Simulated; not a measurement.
# O, r2SCAN: a self-consistent calculation at fixed positions

Program: an electronic-structure code (development build), plane waves with its own PAW datasets. The system is an isolated atom, molecule or cluster in a periodic box.

## Input

Lengths are in Å, energies in eV and positions fractional. Keys for the starting density, mixing and convergence are left out.

```yaml
crystal:
  lattice:
    - [11.428165, 0.0, 0.0]
    - [0.0, 11.385651, 0.0]
    - [0.0, 0.0, 10.066017]
  atoms:
    - { symbol: O, position: [0.753833, 0.239759, 0.451669] }
kpoints:
  mp_grid: { grid: [1, 1, 1], shift: [0.0, 0.0, 0.0] }
magnetization:
  spin_polarized: false
scf:
  occupations: { method: fermi_dirac }
  lower_state_search: "off"
hamiltonian:
  pseudopotentials: { kind: paw }
  xc: r2scan
basis:
  ecutwfc: 500
```

## Result

- Free energy: -560.6442 eV per cell, -560.6442 eV per atom (its zero depends on the PAW datasets)
- Energy extrapolated to zero smearing: -560.4533 eV per cell
- Valence electrons: 6
- k-points at the start of the run: 1
- Spin: not polarised

Electrons near each atom are the smooth valence density's integral over a sphere (radii in Å: O 0.95). The spheres may overlap, only waves up to 11 Å⁻¹ are summed, and the values aren't ionic charges.

| Atom | Electrons |
|---|---|
| O 1 | 5.02 |

Long-wave Fourier components of the smooth valence density, as its integral over the cell times exp(-iG·r), in electrons:

| h k l | d, Å | Re | Im |
|---|---|---|---|
| 1 0 0 | 11.428 | 0.14 | 5.84 |
| 0 1 0 | 11.386 | 0.38 | -5.83 |
| 0 0 1 | 10.066 | -5.53 | -1.73 |
| 1 1 0 | 8.066 | 5.68 | 0.23 |
| 1 -1 0 | 8.066 | -5.66 | 0.50 |
| 1 0 1 | 7.554 | 1.56 | -5.42 |
| 1 0 -1 | 7.554 | -1.82 | -5.34 |
| 0 1 1 | 7.541 | -2.03 | 5.26 |
| 0 1 -1 | 7.541 | 1.34 | 5.48 |
| 1 1 1 | 6.294 | -5.17 | -1.85 |
| 1 1 -1 | 6.294 | -5.31 | 1.43 |
| 1 -1 1 | 6.294 | 5.37 | 1.17 |
| 1 -1 -1 | 6.294 | 5.08 | -2.10 |
| 2 0 0 | 5.714 | -5.39 | 0.26 |

This state isn't known to be the ground state.
